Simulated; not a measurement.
# Lu2N6C3, PBE: a self-consistent calculation at fixed positions

Program: an electronic-structure code (development build), plane waves with its own PAW datasets. The cell matches entry 4332821 of the Crystallography Open Database, at 1.028 times its volume per atom.

## Input

Lengths are in Å, energies in eV and positions fractional. Keys for the starting density, mixing and convergence are left out.

```yaml
crystal:
  lattice:
    - [3.16514, 1.827398, 4.938198]
    - [-3.16514, 1.827398, 4.938198]
    - [0.0, -3.654785, 4.938198]
  atoms:
    - { symbol: Lu, position: [0.1716, 0.1716, 0.1716] }
    - { symbol: Lu, position: [0.8284, 0.8284, 0.8284] }
    - { symbol: "N", position: [0.8193, 0.4075, 0.0093] }
    - { symbol: "N", position: [0.0093, 0.8193, 0.4075] }
    - { symbol: "N", position: [0.4075, 0.0093, 0.8193] }
    - { symbol: "N", position: [0.9907, 0.5925, 0.1807] }
    - { symbol: "N", position: [0.5925, 0.1807, 0.9907] }
    - { symbol: "N", position: [0.1807, 0.9907, 0.5925] }
    - { symbol: C, position: [0.2975, 0.0, 0.7025] }
    - { symbol: C, position: [0.7025, 0.2975, 0.0] }
    - { symbol: C, position: [0.0, 0.7025, 0.2975] }
kpoints:
  mp_grid: { grid: [4, 4, 4], shift: [0.0, 0.0, 0.0] }
magnetization:
  spin_polarized: false
scf:
  occupations: { method: fermi_dirac }
  lower_state_search: "off"
hamiltonian:
  pseudopotentials: { kind: paw }
  xc: pbe
basis:
  ecutwfc: 420
```

## Result

- Free energy: -32529.4969 eV per cell, -2957.2270 eV per atom (its zero depends on the PAW datasets)
- Energy extrapolated to zero smearing: -32529.4969 eV per cell
- Valence electrons: 92
- k-points at the start of the run: 13
- Spin: not polarised

Electrons near each atom are the smooth valence density's integral over a sphere (radii in Å: Lu 1.40, N 1.02, C 1.06). The spheres may overlap, only waves up to 11 Å⁻¹ are summed, and the values aren't ionic charges.

| Atom | Electrons |
|---|---|
| Lu 1 | 22.96 |
| Lu 2 | 22.96 |
| N 3 | 5.39 |
| N 4 | 5.39 |
| N 5 | 5.39 |
| N 6 | 5.39 |
| N 7 | 5.39 |
| N 8 | 5.39 |
| C 9 | 5.23 |
| C 10 | 5.23 |
| C 11 | 5.23 |

Long-wave Fourier components of the smooth valence density, as the integral over the cell of the density times exp(-iG·r), in electrons:

| h k l | d, Å | Re | Im |
|---|---|---|---|
| 0 0 1 | 5.141 | 26.7 | 0.00 |
| 0 1 0 | 5.141 | 26.7 | 0.00 |
| 1 0 0 | 5.141 | 26.7 | 0.00 |
| 1 1 1 | 4.938 | -30.5 | 0.00 |
| 0 1 1 | 4.407 | -23.4 | 0.00 |
| 1 0 1 | 4.407 | -23.4 | 0.00 |
| 1 1 0 | 4.407 | -23.4 | 0.00 |
| 1 -1 0 | 3.165 | 22.9 | -20.5 |
| 0 1 -1 | 3.165 | 22.9 | -20.5 |
| 1 0 -1 | 3.165 | 22.9 | 20.5 |
| 1 1 2 | 3.069 | -10.2 | 0.00 |
| 1 2 1 | 3.069 | -10.2 | 0.00 |
| 2 1 1 | 3.069 | -10.2 | 0.00 |
| 1 1 -1 | 2.695 | 4.44 | 0.00 |

This state isn't known to be the ground state.
